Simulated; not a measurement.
# Os2Ga4, PBE: a self-consistent calculation at fixed positions

Program: an electronic-structure code (development build), plane waves with its own PAW datasets. The cell is strained, with displaced atoms. It was generated, and needn't be a real material.

## Input

Lengths are in Å, energies in eV and positions fractional. Keys for the starting density, mixing and convergence are left out.

```yaml
crystal:
  lattice:
    - [-0.073365, 4.789408, -0.053078]
    - [0.070723, -2.443678, 4.294599]
    - [4.253456, 2.33092, 0.005536]
  atoms:
    - { symbol: Os, position: [0.997099, 0.001329, 0.988165] }
    - { symbol: Os, position: [0.241039, 0.504682, 0.508023] }
    - { symbol: Ga, position: [0.655094, 0.988806, 0.656672] }
    - { symbol: Ga, position: [0.316862, 0.985735, 0.319896] }
    - { symbol: Ga, position: [0.594329, 0.517784, 0.847502] }
    - { symbol: Ga, position: [0.926633, 0.500377, 0.168433] }
kpoints:
  mp_grid: { grid: [5, 4, 4], shift: [0.0, 0.0, 0.5] }
magnetization:
  spin_polarized: false
scf:
  occupations: { method: methfessel_paxton, width: 0.2814 }
  lower_state_search: "off"
hamiltonian:
  pseudopotentials: { kind: paw }
  xc: pbe
basis:
  ecutwfc: 420
```

## Result

- Free energy: -37901.6274 eV per cell, -6316.9379 eV per atom (its zero depends on the PAW datasets)
- Energy extrapolated to zero smearing: -37901.6286 eV per cell
- Valence electrons: 84
- k-points at the start of the run: 40
- Spin: not polarised

Electrons near each atom are the smooth valence density's integral over a sphere (radii in Å: Os 1.40, Ga 1.40). The spheres may overlap, only waves up to 11 Å⁻¹ are summed, and the values aren't ionic charges.

| Atom | Electrons |
|---|---|
| Os 1 | 14.90 |
| Os 2 | 14.89 |
| Ga 3 | 12.46 |
| Ga 4 | 12.43 |
| Ga 5 | 12.49 |
| Ga 6 | 12.44 |

Long-wave Fourier components of the smooth valence density, as its integral over the cell times exp(-iG·r), in electrons:

| h k l | d, Å | Re | Im |
|---|---|---|---|
| 0 0 1 | 4.288 | 0.90 | 0.18 |
| 0 1 0 | 4.267 | 0.00 | 3.17 |
| 1 -1 0 | 3.834 | 0.06 | 2.11 |
| 1 0 0 | 3.753 | 2.53 | -1.54 |
| 1 -1 1 | 3.733 | 1.61 | -0.44 |
| 1 0 1 | 3.699 | -0.62 | 1.01 |
| 0 1 1 | 3.047 | -0.77 | -0.35 |
| 0 1 -1 | 3.002 | 0.32 | -0.56 |
| 1 -1 -1 | 2.404 | 24.4 | -24.0 |
| 2 -1 1 | 2.393 | -0.13 | 4.84 |
| 1 -2 0 | 2.391 | -0.58 | 0.39 |
| 1 0 -1 | 2.373 | 22.1 | 22.3 |
| 1 -2 1 | 2.356 | -1.72 | -1.32 |
| 1 1 0 | 2.332 | -1.96 | -3.05 |

This state isn't known to be the ground state.
